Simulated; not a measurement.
# Si2Al2La, r2SCAN: a self-consistent calculation at fixed positions

Program: an electronic-structure code (development build), plane waves with its own PAW datasets. The cell is a known structure type with other elements put in, at an estimated volume. It was generated, and needn't be a real material.

## Input

Lengths are in Å, energies in eV and positions fractional. Keys for the starting density, mixing and convergence are left out.

```yaml
crystal:
  lattice:
    - [2.093017, 3.625211, 0.0]
    - [-2.093017, 3.625211, 0.0]
    - [0.0, 0.0, 6.831896]
  atoms:
    - { symbol: Si, position: [0.3333, 0.3334, 0.27192] }
    - { symbol: Si, position: [0.6667, 0.6666, 0.72808] }
    - { symbol: Al, position: [0.3333, 0.3334, 0.6387] }
    - { symbol: Al, position: [0.6667, 0.6666, 0.3613] }
    - { symbol: La, position: [0.0, 0.0, 0.0] }
kpoints:
  mp_grid: { grid: [5, 5, 3], shift: [0.0, 0.0, 0.0] }
magnetization:
  spin_polarized: false
scf:
  occupations: { method: gaussian, width: 0.0846 }
  lower_state_search: "off"
hamiltonian:
  pseudopotentials: { kind: paw }
  xc: r2scan
basis:
  ecutwfc: 500
```

## Result

- Free energy: -8625.8792 eV per cell, -1725.1758 eV per atom (its zero depends on the PAW datasets)
- Energy extrapolated to zero smearing: -8625.8737 eV per cell
- Valence electrons: 25
- k-points at the start of the run: 24
- Spin: not polarised

Electrons near each atom are the smooth valence density's integral over a sphere (radii in Å: Si 1.40, Al 1.40, La 1.40). The spheres may overlap, only waves up to 11 Å⁻¹ are summed, and the values aren't ionic charges.

| Atom | Electrons |
|---|---|
| Si 1 | 3.59 |
| Si 2 | 3.59 |
| Al 3 | 2.22 |
| Al 4 | 2.22 |
| La 5 | 8.26 |

Long-wave Fourier components of the smooth valence density, as its integral over the cell times exp(-iG·r), in electrons:

| h k l | d, Å | Re | Im |
|---|---|---|---|
| 0 0 1 | 6.832 | 5.06 | 0.00 |
| 0 1 0 | 3.625 | 2.59 | 0.00 |
| 1 0 0 | 3.625 | 2.59 | 0.00 |
| 1 1 0 | 3.625 | 2.59 | 0.00 |
| 0 0 2 | 3.416 | 1.56 | 0.00 |
| 0 1 1 | 3.202 | 3.54 | 0.00 |
| 0 1 -1 | 3.202 | 6.48 | 0.00 |
| 1 0 1 | 3.202 | 3.54 | 0.00 |
| 1 0 -1 | 3.202 | 6.48 | 0.00 |
| 1 1 1 | 3.202 | 6.48 | 0.00 |
| 1 1 -1 | 3.202 | 3.54 | 0.00 |
| 0 1 2 | 2.486 | 3.32 | 0.00 |
| 0 1 -2 | 2.486 | 3.18 | 0.00 |
| 1 0 2 | 2.486 | 3.31 | 0.00 |

This state isn't known to be the ground state.
